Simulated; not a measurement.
# Sc2Ca2Na2, r2SCAN: a self-consistent calculation at fixed positions

Program: an electronic-structure code (development build), plane waves with its own PAW datasets. The cell is a known structure type with other elements put in, at an estimated volume, with no exact symmetry. It was generated, and needn't be a real material.

## Input

Lengths are in Å, energies in eV and positions fractional. Keys for the starting density, mixing and convergence are left out.

```yaml
crystal:
  lattice:
    - [-0.02444194, 4.33399091, 0.062238]
    - [4.26934612, -0.02444194, -0.00743973]
    - [2.13611956, 2.04044119, -8.24191774]
  atoms:
    - { symbol: Sc, position: [0.487068, 0.004506, 0.002639] }
    - { symbol: Sc, position: [0.990811, 0.448285, 0.011887] }
    - { symbol: Ca, position: [0.306368, 0.347162, 0.360627] }
    - { symbol: Ca, position: [0.668596, 0.63471, 0.65516] }
    - { symbol: Na, position: [0.120802, 0.15727, 0.74075] }
    - { symbol: Na, position: [0.893801, 0.876541, 0.260352] }
kpoints:
  mp_grid: { grid: [4, 4, 2], shift: [0.5, 0.5, 0.0] }
magnetization:
  spin_polarized: false
scf:
  occupations: { method: gaussian, width: 0.0258 }
  lower_state_search: "off"
hamiltonian:
  pseudopotentials: { kind: paw }
  xc: r2scan
basis:
  ecutwfc: 500
```

## Result

- Free energy: -10898.0642 eV per cell, -1816.3440 eV per atom (its zero depends on the PAW datasets)
- Energy extrapolated to zero smearing: -10898.0633 eV per cell
- Valence electrons: 60
- k-points at the start of the run: 16
- Spin: not polarised

Electrons near each atom are the smooth valence density's integral over a sphere (radii in Å: Sc 1.40, Ca 1.40, Na 1.40). The spheres may overlap, only waves up to 11 Å⁻¹ are summed, and the values aren't ionic charges.

| Atom | Electrons |
|---|---|
| Sc 1 | 9.51 |
| Sc 2 | 9.52 |
| Ca 3 | 8.41 |
| Ca 4 | 8.42 |
| Na 5 | 8.56 |
| Na 6 | 8.57 |

Long-wave Fourier components of the smooth valence density, as its integral over the cell times exp(-iG·r), in electrons:

| h k l | d, Å | Re | Im |
|---|---|---|---|
| 0 0 1 | 8.267 | 8.23 | -0.38 |
| 1 0 0 | 4.220 | 5.40 | -1.17 |
| 1 0 1 | 4.162 | 2.42 | -1.30 |
| 0 1 1 | 4.137 | 7.45 | -3.55 |
| 0 0 2 | 4.133 | -2.96 | -0.94 |
| 0 1 0 | 4.130 | 1.22 | -4.27 |
| 1 0 -1 | 3.454 | 2.19 | 2.16 |
| 0 1 2 | 3.380 | 1.41 | -0.98 |
| 0 1 -1 | 3.370 | 1.42 | -0.30 |
| 1 0 2 | 3.360 | 0.47 | -0.58 |
| 1 -1 0 | 3.058 | 11.7 | 1.97 |
| 1 1 1 | 3.024 | 11.8 | -3.17 |
| 1 -1 -1 | 2.889 | -18.5 | -0.12 |
| 1 1 0 | 2.856 | -16.4 | -3.10 |

This state isn't known to be the ground state.
